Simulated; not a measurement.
# Ru3Hg, r2SCAN: a self-consistent calculation at fixed positions

Program: an electronic-structure code (development build), plane waves with its own PAW datasets. The cell is a known structure type with other elements put in, then strained and with its atoms displaced. It was generated, and needn't be a real material.

## Input

Lengths are in Å, energies in eV and positions fractional. Keys for the starting density, mixing and convergence are left out.

```yaml
crystal:
  lattice:
    - [4.177244, 0.01001, 0.03422]
    - [0.01001, 4.282496, -0.046685]
    - [0.03422, -0.046685, 4.175215]
  atoms:
    - { symbol: Ru, position: [0.087505, 0.55019, 0.495073] }
    - { symbol: Ru, position: [0.515706, 0.024122, 0.457367] }
    - { symbol: Ru, position: [0.444409, 0.570421, 0.050355] }
    - { symbol: Hg, position: [0.997274, 0.991314, 0.906399] }
kpoints:
  mp_grid: { grid: [4, 4, 4], shift: [0.5, 0.5, 0.5] }
magnetization:
  spin_polarized: false
scf:
  occupations: { method: fermi_dirac }
  lower_state_search: "off"
hamiltonian:
  pseudopotentials: { kind: paw }
  xc: r2scan
basis:
  ecutwfc: 500
```

## Result

- Free energy: -31495.6072 eV per cell, -7873.9018 eV per atom (its zero depends on the PAW datasets)
- Energy extrapolated to zero smearing: -31495.5065 eV per cell
- Valence electrons: 68
- k-points at the start of the run: 32
- Spin: not polarised

Electrons near each atom are the smooth valence density's integral over a sphere (radii in Å: Ru 1.40, Hg 1.40). The spheres may overlap, only waves up to 11 Å⁻¹ are summed, and the values aren't ionic charges.

| Atom | Electrons |
|---|---|
| Ru 1 | 15.05 |
| Ru 2 | 14.89 |
| Ru 3 | 15.03 |
| Hg 4 | 18.77 |

Long-wave Fourier components of the smooth valence density, as its integral over the cell times exp(-iG·r), in electrons:

| h k l | d, Å | Re | Im |
|---|---|---|---|
| 0 1 0 | 4.282 | 5.01 | 8.09 |
| 1 0 0 | 4.177 | 2.29 | -9.08 |
| 0 0 1 | 4.174 | 0.51 | 1.18 |
| 0 1 -1 | 3.022 | 1.50 | -4.57 |
| 1 1 0 | 2.997 | 6.50 | 9.74 |
| 1 -1 0 | 2.982 | 0.26 | 8.14 |
| 1 0 1 | 2.977 | 1.87 | 13.2 |
| 0 1 1 | 2.956 | 2.70 | 10.2 |
| 1 0 -1 | 2.928 | 3.86 | -10.7 |
| 1 -1 1 | 2.458 | 30.5 | 9.83 |
| 1 1 -1 | 2.439 | 27.7 | -13.1 |
| 1 1 1 | 2.430 | 27.7 | -2.31 |
| 1 -1 -1 | 2.396 | 25.9 | -2.66 |
| 0 2 0 | 2.141 | 23.9 | -9.71 |

This state isn't known to be the ground state.
